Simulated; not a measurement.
# SbPd2Tb, r2SCAN: a self-consistent calculation at fixed positions

Program: an electronic-structure code (development build), plane waves with its own PAW datasets. The cell is a known structure type with other elements put in, then strained and with its atoms displaced. It was generated, and needn't be a real material.

## Input

Lengths are in Å, energies in eV and positions fractional. Keys for the starting density, mixing and convergence are left out.

```yaml
crystal:
  lattice:
    - [-0.039453, 3.537634, 3.551531]
    - [3.478191, 0.019135, 3.492943]
    - [3.481494, 3.482349, 0.015832]
  atoms:
    - { symbol: Sb, position: [0.004883, 0.029767, 0.001352] }
    - { symbol: Pd, position: [0.17349, 0.301763, 0.290926] }
    - { symbol: Pd, position: [0.798132, 0.792623, 0.717417] }
    - { symbol: Tb, position: [0.493451, 0.482356, 0.488025] }
kpoints:
  mp_grid: { grid: [5, 5, 5], shift: [0.0, 0.5, 0.0] }
magnetization:
  spin_polarized: false
scf:
  occupations: { method: methfessel_paxton, width: 0.1908 }
hamiltonian:
  pseudopotentials: { kind: paw }
  xc: r2scan
basis:
  ecutwfc: 500
```

## Result

- Free energy: -30424.9142 eV per cell, -7606.2285 eV per atom (its zero depends on the PAW datasets)
- Energy extrapolated to zero smearing: -30424.9190 eV per cell
- Valence electrons: 70
- k-points at the start of the run: 63
- Spin: not polarised

Electrons near each atom are the smooth valence density's integral over a sphere (radii in Å: Sb 1.40, Pd 1.40, Tb 1.40). The spheres may overlap, only waves up to 11 Å⁻¹ are summed, and the values aren't ionic charges.

| Atom | Electrons |
|---|---|
| Sb 1 | 13.09 |
| Pd 2 | 17.28 |
| Pd 3 | 17.28 |
| Tb 4 | 16.82 |

Long-wave Fourier components of the smooth valence density, as its integral over the cell times exp(-iG·r), in electrons:

| h k l | d, Å | Re | Im |
|---|---|---|---|
| 1 0 0 | 4.106 | 7.75 | 0.06 |
| 1 1 1 | 4.045 | -6.57 | -4.77 |
| 0 0 1 | 4.021 | -9.46 | -0.97 |
| 0 1 0 | 4.016 | -3.92 | -3.35 |
| 1 1 0 | 3.514 | -1.39 | 4.86 |
| 1 0 1 | 3.500 | -2.95 | -0.52 |
| 0 1 1 | 3.499 | -1.46 | 8.49 |
| 2 1 1 | 2.506 | 33.7 | -1.75 |
| 1 0 -1 | 2.494 | 33.1 | 1.35 |
| 1 -1 0 | 2.487 | 33.7 | 7.24 |
| 1 2 1 | 2.465 | 32.6 | -9.55 |
| 1 1 2 | 2.462 | 35.2 | -3.79 |
| 0 1 -1 | 2.454 | 35.2 | -6.04 |
| 2 1 0 | 2.139 | -13.2 | -1.83 |

This state isn't known to be the ground state.
